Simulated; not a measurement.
# La2Au2Ge2, r2SCAN: a self-consistent calculation at fixed positions

Program: an electronic-structure code (development build), plane waves with its own PAW datasets. The cell is strained, with displaced atoms. It was generated, and needn't be a real material.

## Input

Lengths are in Å, energies in eV and positions fractional. Keys for the starting density, mixing and convergence are left out.

```yaml
crystal:
  lattice:
    - [4.297789, 0.037044, -0.01131]
    - [-2.116814, 3.845431, 0.058161]
    - [-0.020685, 0.110882, 8.123915]
  atoms:
    - { symbol: La, position: [0.006788, 0.969076, 0.001438] }
    - { symbol: La, position: [0.005476, 0.944814, 0.527532] }
    - { symbol: Au, position: [0.323885, 0.655164, 0.243794] }
    - { symbol: Au, position: [0.665442, 0.349076, 0.745182] }
    - { symbol: Ge, position: [0.342856, 0.691846, 0.768508] }
    - { symbol: Ge, position: [0.64263, 0.314294, 0.275572] }
kpoints:
  mp_grid: { grid: [5, 5, 3], shift: [0.0, 0.5, 0.0] }
magnetization:
  spin_polarized: false
scf:
  occupations: { method: fermi_dirac, width: 0.0447 }
  lower_state_search: "off"
hamiltonian:
  pseudopotentials: { kind: paw }
  xc: r2scan
basis:
  ecutwfc: 500
```

## Result

- Free energy: -47467.2834 eV per cell, -7911.2139 eV per atom (its zero depends on the PAW datasets)
- Energy extrapolated to zero smearing: -47467.2768 eV per cell
- Valence electrons: 88
- k-points at the start of the run: 38
- Spin: not polarised

Electrons near each atom are the smooth valence density's integral over a sphere (radii in Å: La 1.40, Au 1.40, Ge 1.40). The spheres may overlap, only waves up to 11 Å⁻¹ are summed, and the values aren't ionic charges.

| Atom | Electrons |
|---|---|
| La 1 | 8.20 |
| La 2 | 8.24 |
| Au 3 | 18.10 |
| Au 4 | 18.17 |
| Ge 5 | 13.35 |
| Ge 6 | 13.20 |

Long-wave Fourier components of the smooth valence density, as the integral over the cell of the density times exp(-iG·r), in electrons:

| h k l | d, Å | Re | Im |
|---|---|---|---|
| 0 0 1 | 8.122 | -0.29 | 1.58 |
| 0 0 2 | 4.061 | -38.7 | 1.97 |
| 0 1 0 | 3.862 | -13.5 | 3.49 |
| 1 0 0 | 3.783 | -15.1 | -1.51 |
| 1 -1 0 | 3.728 | -13.5 | -4.67 |
| 0 1 1 | 3.526 | 2.42 | 3.63 |
| 0 1 -1 | 3.452 | -1.46 | 1.99 |
| 1 0 1 | 3.440 | -5.72 | -2.47 |
| 1 0 -1 | 3.418 | 6.51 | -3.95 |
| 1 -1 -1 | 3.412 | -5.73 | 3.32 |
| 1 -1 1 | 3.366 | 6.16 | 4.55 |
| 0 1 2 | 2.838 | 27.4 | -0.99 |
| 1 0 2 | 2.780 | 26.7 | -2.78 |
| 1 -1 -2 | 2.771 | 24.9 | 2.00 |

This state isn't known to be the ground state.
